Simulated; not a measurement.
# LiO2, BLYP: a self-consistent calculation at fixed positions

Program: an electronic-structure code (development build), plane waves with its own PAW datasets. The cell is a known structure type with other elements put in, then strained and with its atoms displaced. It was generated, and needn't be a real material.

## Input

Lengths are in Å, energies in eV and positions fractional. Keys for the starting density, mixing and convergence are left out.

```yaml
crystal:
  lattice:
    - [-0.022096, 2.356715, 2.388709]
    - [2.381824, 0.039724, 2.326888]
    - [2.403372, 2.316443, 0.018176]
  atoms:
    - { symbol: Li, position: [0.979614, 0.021584, 0.003888] }
    - { symbol: O, position: [0.303406, 0.247076, 0.243127] }
    - { symbol: O, position: [0.781588, 0.762537, 0.719942] }
kpoints:
  mp_grid: { grid: [6, 7, 7], shift: [0.5, 0.0, 0.0] }
magnetization:
  spin_polarized: false
scf:
  occupations: { method: fermi_dirac, width: 0.0305 }
  lower_state_search: "off"
hamiltonian:
  pseudopotentials: { kind: paw }
  xc: blyp
basis:
  ecutwfc: 420
```

## Result

- Free energy: -1338.8581 eV per cell, -446.2860 eV per atom (its zero depends on the PAW datasets)
- Energy extrapolated to zero smearing: -1338.8537 eV per cell
- Valence electrons: 15
- k-points at the start of the run: 147
- Spin: not polarised

Electrons near each atom are the smooth valence density's integral over a sphere (radii in Å: Li 1.40, O 0.95). The spheres may overlap, only waves up to 11 Å⁻¹ are summed, and the values aren't ionic charges.

| Atom | Electrons |
|---|---|
| Li 1 | 4.09 |
| O 2 | 5.28 |
| O 3 | 5.28 |

Long-wave Fourier components of the smooth valence density, as its integral over the cell times exp(-iG·r), in electrons:

| h k l | d, Å | Re | Im |
|---|---|---|---|
| 1 0 0 | 2.768 | 1.26 | 0.40 |
| 1 1 1 | 2.735 | 2.52 | -0.18 |
| 0 0 1 | 2.704 | 1.20 | -0.12 |
| 0 1 0 | 2.672 | 2.13 | -0.26 |
| 0 1 1 | 2.403 | -5.47 | -0.90 |
| 1 1 0 | 2.347 | -5.06 | 2.06 |
| 1 0 1 | 2.316 | -5.19 | 1.22 |
| 1 0 -1 | 1.695 | 5.45 | -1.46 |
| 2 1 1 | 1.677 | 5.28 | -1.77 |
| 1 1 2 | 1.668 | 5.61 | -0.35 |
| 1 -1 0 | 1.667 | 5.48 | -0.66 |
| 1 2 1 | 1.664 | 5.52 | -1.12 |
| 0 1 -1 | 1.621 | 5.35 | -0.74 |
| 1 -1 -1 | 1.453 | 1.25 | 0.26 |

This state isn't known to be the ground state.
